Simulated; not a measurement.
# Br4S4, PBE: a self-consistent calculation at fixed positions

Program: an electronic-structure code (development build), plane waves with its own PAW datasets. The cell matches entry 7222753 of the Crystallography Open Database, at 0.986 times its volume per atom.

## Input

Lengths are in Å, energies in eV and positions fractional. Keys for the starting density, mixing and convergence are left out.

```yaml
crystal:
  lattice:
    - [-13.425389, 0.0, 0.0]
    - [0.0, -3.377744, 2.609939]
    - [0.0, 3.377744, 2.609939]
  atoms:
    - { symbol: Br, position: [0.83814, 0.94333, 0.05667] }
    - { symbol: Br, position: [0.16186, 0.05667, 0.94333] }
    - { symbol: Br, position: [0.66186, 0.44333, 0.55667] }
    - { symbol: Br, position: [0.33814, 0.55667, 0.44333] }
    - { symbol: S, position: [0.9532, 0.1903, 0.4087] }
    - { symbol: S, position: [0.0468, 0.4087, 0.1903] }
    - { symbol: S, position: [0.5468, 0.6903, 0.9087] }
    - { symbol: S, position: [0.4532, 0.9087, 0.6903] }
kpoints:
  mp_grid: { grid: [2, 4, 4], shift: [0.0, 0.5, 0.5] }
magnetization:
  spin_polarized: false
scf:
  occupations: { method: fermi_dirac, width: 0.0187 }
  lower_state_search: "off"
hamiltonian:
  pseudopotentials: { kind: paw }
  xc: pbe
basis:
  ecutwfc: 420
```

## Result

- Free energy: -14741.0013 eV per cell, -1842.6252 eV per atom (its zero depends on the PAW datasets)
- Energy extrapolated to zero smearing: -14741.0013 eV per cell
- Valence electrons: 52
- k-points at the start of the run: 12
- Spin: not polarised

Electrons near each atom are the smooth valence density's integral over a sphere (radii in Å: Br 1.40, S 1.32). The spheres may overlap, only waves up to 11 Å⁻¹ are summed, and the values aren't ionic charges.

| Atom | Electrons |
|---|---|
| Br 1 | 6.07 |
| Br 2 | 6.07 |
| Br 3 | 6.07 |
| Br 4 | 6.07 |
| S 5 | 5.52 |
| S 6 | 5.52 |
| S 7 | 5.52 |
| S 8 | 5.52 |

Long-wave Fourier components of the smooth valence density, as its integral over the cell times exp(-iG·r), in electrons:

| h k l | d, Å | Re | Im |
|---|---|---|---|
| 2 0 0 | 6.713 | 6.22 | 0.00 |
| 1 0 1 | 3.948 | 4.82 | -10.1 |
| 1 0 -1 | 3.948 | 4.82 | 10.1 |
| 1 1 0 | 3.948 | 4.82 | -10.1 |
| 1 -1 0 | 3.948 | 4.82 | 10.1 |
| 2 0 1 | 3.518 | 3.12 | -4.02 |
| 2 0 -1 | 3.518 | -3.12 | -4.02 |
| 2 1 0 | 3.518 | -3.12 | 4.02 |
| 2 -1 0 | 3.518 | 3.12 | 4.02 |
| 0 1 -1 | 3.378 | 12.6 | 0.00 |
| 4 0 0 | 3.356 | -3.54 | 0.00 |
| 1 1 -1 | 3.276 | -10.4 | 0.00 |
| 1 -1 1 | 3.276 | 10.4 | 0.00 |
| 3 0 1 | 3.035 | -12.3 | -4.78 |

This state isn't known to be the ground state.
